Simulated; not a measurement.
# ErH2, PBE: a self-consistent calculation at fixed positions

Program: an electronic-structure code (development build), plane waves with its own PAW datasets. The cell is a known structure type with other elements put in, at an estimated volume. It was generated, and needn't be a real material.

## Input

Lengths are in Å, energies in eV and positions fractional. Keys for the starting density, mixing and convergence are left out.

```yaml
crystal:
  lattice:
    - [0.0, 2.465649, 2.465649]
    - [2.465649, 0.0, 2.465649]
    - [2.465649, 2.465649, 0.0]
  atoms:
    - { symbol: Er, position: [0.0, 0.0, 0.0] }
    - { symbol: H, position: [0.25, 0.25, 0.25] }
    - { symbol: H, position: [0.75, 0.75, 0.75] }
kpoints:
  mp_grid: { grid: [6, 6, 6], shift: [0.0, 0.0, 0.0] }
magnetization:
  spin_polarized: false
scf:
  occupations: { method: cold, width: 0.0811 }
  lower_state_search: "off"
hamiltonian:
  pseudopotentials: { kind: paw }
  xc: pbe
basis:
  ecutwfc: 420
```

## Result

- Free energy: -12119.0209 eV per cell, -4039.6736 eV per atom (its zero depends on the PAW datasets)
- Energy extrapolated to zero smearing: -12119.0227 eV per cell
- Valence electrons: 24
- k-points at the start of the run: 16
- Spin: not polarised

Electrons near each atom are the smooth valence density's integral over a sphere (radii in Å: Er 1.40, H 0.66). The spheres may overlap, only waves up to 11 Å⁻¹ are summed, and the values aren't ionic charges.

| Atom | Electrons |
|---|---|
| Er 1 | 20.19 |
| H 2 | 0.73 |
| H 3 | 0.73 |

Long-wave Fourier components of the smooth valence density, as its integral over the cell times exp(-iG·r), in electrons:

| h k l | d, Å | Re | Im |
|---|---|---|---|
| 0 0 1 | 2.847 | 14.1 | 0.00 |
| 0 1 0 | 2.847 | 14.1 | 0.00 |
| 1 0 0 | 2.847 | 14.1 | 0.00 |
| 1 1 1 | 2.847 | 14.1 | 0.00 |
| 0 1 1 | 2.466 | 11.3 | 0.00 |
| 1 0 1 | 2.466 | 11.3 | 0.00 |
| 1 1 0 | 2.466 | 11.3 | 0.00 |
| 0 1 -1 | 1.744 | 9.38 | 0.00 |
| 1 0 -1 | 1.744 | 9.38 | 0.00 |
| 1 1 2 | 1.744 | 9.38 | 0.00 |
| 1 2 1 | 1.744 | 9.38 | 0.00 |
| 1 -1 0 | 1.744 | 9.38 | 0.00 |
| 2 1 1 | 1.744 | 9.38 | 0.00 |
| 0 1 2 | 1.487 | 6.54 | 0.00 |

This state isn't known to be the ground state.
